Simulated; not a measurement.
# Sb2Br2I2, BLYP: a self-consistent calculation at fixed positions

Program: an electronic-structure code (development build), plane waves with its own PAW datasets. The cell is a known structure type with other elements put in, at an estimated volume. It was generated, and needn't be a real material.

## Input

Lengths are in Å, energies in eV and positions fractional. Keys for the starting density, mixing and convergence are left out.

```yaml
crystal:
  lattice:
    - [7.422232, 0.0, 0.0]
    - [0.401134, 5.84866, 3.854697]
    - [-1.155162, -0.995893, 3.854697]
  atoms:
    - { symbol: Sb, position: [0.75337, 0.51507, 0.61913] }
    - { symbol: Sb, position: [0.24663, 0.48493, 0.38087] }
    - { symbol: Br, position: [0.09445, 0.25352, 0.92048] }
    - { symbol: Br, position: [0.90555, 0.74648, 0.07952] }
    - { symbol: I, position: [0.63647, 0.20036, 0.21804] }
    - { symbol: I, position: [0.36353, 0.79964, 0.78196] }
kpoints:
  mp_grid: { grid: [3, 3, 5], shift: [0.0, 0.5, 0.0] }
magnetization:
  spin_polarized: false
scf:
  occupations: { method: fermi_dirac }
  lower_state_search: "off"
hamiltonian:
  pseudopotentials: { kind: paw }
  xc: blyp
basis:
  ecutwfc: 420
```

## Result

- Free energy: -33653.0911 eV per cell, -5608.8485 eV per atom (its zero depends on the PAW datasets)
- Energy extrapolated to zero smearing: -33653.0189 eV per cell
- Valence electrons: 78
- k-points at the start of the run: 23
- Spin: not polarised

Electrons near each atom are the smooth valence density's integral over a sphere (radii in Å: Sb 1.40, Br 1.40, I 1.40). The spheres may overlap, only waves up to 11 Å⁻¹ are summed, and the values aren't ionic charges.

| Atom | Electrons |
|---|---|
| Sb 1 | 12.87 |
| Sb 2 | 12.87 |
| Br 3 | 6.07 |
| Br 4 | 6.07 |
| I 5 | 15.06 |
| I 6 | 15.06 |

Long-wave Fourier components of the smooth valence density, as its integral over the cell times exp(-iG·r), in electrons:

| h k l | d, Å | Re | Im |
|---|---|---|---|
| 1 0 0 | 7.046 | -9.59 | 0.00 |
| 0 1 0 | 6.627 | -17.0 | 0.00 |
| 1 1 0 | 5.240 | 5.88 | 0.00 |
| 1 -1 0 | 4.498 | -17.4 | 0.00 |
| 1 0 -1 | 3.855 | -3.48 | 0.00 |
| 0 1 1 | 3.855 | -3.47 | 0.00 |
| 0 0 1 | 3.767 | -3.45 | 0.00 |
| 1 -1 -1 | 3.764 | -3.45 | 0.00 |
| 2 0 0 | 3.523 | -20.2 | 0.00 |
| 2 1 0 | 3.327 | -9.25 | 0.00 |
| 0 2 0 | 3.313 | -5.87 | 0.00 |
| 1 2 0 | 3.191 | 19.6 | 0.00 |
| 1 1 1 | 3.097 | 32.5 | 0.00 |
| 2 0 -1 | 3.095 | 32.5 | 0.00 |

This state isn't known to be the ground state.
